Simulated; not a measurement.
# ReCl2, r2SCAN: a self-consistent calculation at fixed positions

Program: an electronic-structure code (development build), plane waves with its own PAW datasets. The system is an isolated atom, molecule or cluster in a periodic box.

## Input

Lengths are in Å, energies in eV and positions fractional. Keys for the starting density, mixing and convergence are left out.

```yaml
crystal:
  lattice:
    - [11.742922, 0.0, 0.0]
    - [0.0, 11.960435, 0.0]
    - [0.0, 0.0, 13.284485]
  atoms:
    - { symbol: Re, position: [0.505758364, 0.505097154, 0.504186001] }
    - { symbol: Cl, position: [0.592894206, 0.399702155, 0.359864271] }
    - { symbol: Cl, position: [0.407105794, 0.600297845, 0.640135729] }
kpoints:
  mp_grid: { grid: [1, 1, 1], shift: [0.0, 0.0, 0.0] }
magnetization:
  spin_polarized: false
scf:
  occupations: { method: fermi_dirac }
  lower_state_search: "off"
hamiltonian:
  pseudopotentials: { kind: paw }
  xc: r2scan
basis:
  ecutwfc: 500
```

## Result

- Free energy: -13042.5893 eV per cell, -4347.5298 eV per atom (its zero depends on the PAW datasets)
- Energy extrapolated to zero smearing: -13042.4226 eV per cell
- Valence electrons: 29
- k-points at the start of the run: 1
- Spin: not polarised

Electrons near each atom are the smooth valence density's integral over a sphere (radii in Å: Re 1.40, Cl 1.28). The spheres may overlap, only waves up to 11 Å⁻¹ are summed, and the values aren't ionic charges.

| Atom | Electrons |
|---|---|
| Re 1 | 12.91 |
| Cl 2 | 6.09 |
| Cl 3 | 6.11 |

Long-wave Fourier components of the smooth valence density, as its integral over the cell times exp(-iG·r), in electrons:

| h k l | d, Å | Re | Im |
|---|---|---|---|
| 0 0 1 | 13.284 | -23.0 | 0.35 |
| 0 1 0 | 11.960 | -25.1 | 0.43 |
| 1 0 0 | 11.743 | -25.4 | 0.53 |
| 0 1 1 | 8.889 | 14.5 | -0.77 |
| 0 1 -1 | 8.889 | 26.3 | -0.08 |
| 1 0 1 | 8.798 | 26.0 | -0.84 |
| 1 0 -1 | 8.798 | 15.1 | -0.16 |
| 1 1 0 | 8.379 | 26.3 | -0.92 |
| 1 -1 0 | 8.379 | 18.1 | -0.08 |
| 1 1 1 | 7.087 | -20.4 | 1.20 |
| 1 1 -1 | 7.087 | -21.4 | 0.56 |
| 1 -1 1 | 7.087 | -24.7 | 0.40 |
| 1 -1 -1 | 7.087 | -6.91 | -0.28 |
| 0 0 2 | 6.642 | 10.6 | -0.66 |

This state isn't known to be the ground state.
